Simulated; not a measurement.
# CaAl2B2, PBE: a self-consistent calculation at fixed positions

Program: an electronic-structure code (development build), plane waves with its own PAW datasets. The cell is a known structure type with other elements put in, then strained and with its atoms displaced. It was generated, and needn't be a real material.

## Input

Lengths are in Å, energies in eV and positions fractional. Keys for the starting density, mixing and convergence are left out.

```yaml
crystal:
  lattice:
    - [1.965212, 3.367566, 0.13577]
    - [-1.761163, 3.249758, 0.005115]
    - [0.226035, 0.14072, 6.510857]
  atoms:
    - { symbol: Ca, position: [0.013044, 0.007851, 0.995193] }
    - { symbol: Al, position: [0.323816, 0.340468, 0.627936] }
    - { symbol: Al, position: [0.659367, 0.670344, 0.381778] }
    - { symbol: B, position: [0.329362, 0.332522, 0.285503] }
    - { symbol: B, position: [0.657368, 0.67725, 0.714235] }
kpoints:
  mp_grid: { grid: [5, 6, 3], shift: [0.5, 0.5, 0.5] }
magnetization:
  spin_polarized: false
scf:
  occupations: { method: fermi_dirac, width: 0.0911 }
  lower_state_search: "off"
hamiltonian:
  pseudopotentials: { kind: paw }
  xc: pbe
basis:
  ecutwfc: 420
```

## Result

- Free energy: -3203.2414 eV per cell, -640.6483 eV per atom (its zero depends on the PAW datasets)
- Energy extrapolated to zero smearing: -3203.2024 eV per cell
- Valence electrons: 22
- k-points at the start of the run: 45
- Spin: not polarised

Electrons near each atom are the smooth valence density's integral over a sphere (radii in Å: Ca 1.40, Al 1.40, B 1.15). The spheres may overlap, only waves up to 11 Å⁻¹ are summed, and the values aren't ionic charges.

| Atom | Electrons |
|---|---|
| Ca 1 | 8.50 |
| Al 2 | 2.43 |
| Al 3 | 2.42 |
| B 4 | 2.68 |
| B 5 | 2.74 |

Long-wave Fourier components of the smooth valence density, as its integral over the cell times exp(-iG·r), in electrons:

| h k l | d, Å | Re | Im |
|---|---|---|---|
| 0 0 1 | 6.495 | 4.33 | 0.36 |
| 1 0 0 | 3.324 | 3.60 | -0.60 |
| 1 1 0 | 3.302 | 3.56 | -0.85 |
| 0 0 2 | 3.248 | 3.08 | 0.34 |
| 0 1 0 | 3.157 | 3.79 | -0.21 |
| 1 0 1 | 3.061 | 4.64 | -0.38 |
| 1 1 1 | 2.992 | 8.10 | -0.54 |
| 1 1 -1 | 2.897 | 4.27 | -0.84 |
| 0 1 -1 | 2.884 | 7.80 | -0.51 |
| 1 0 -1 | 2.867 | 7.73 | -0.50 |
| 0 1 1 | 2.797 | 4.06 | -0.10 |
| 1 0 2 | 2.423 | 5.83 | -0.03 |
| 1 1 2 | 2.363 | 4.69 | -0.29 |
| 0 1 -2 | 2.309 | 4.38 | -0.49 |

This state isn't known to be the ground state.
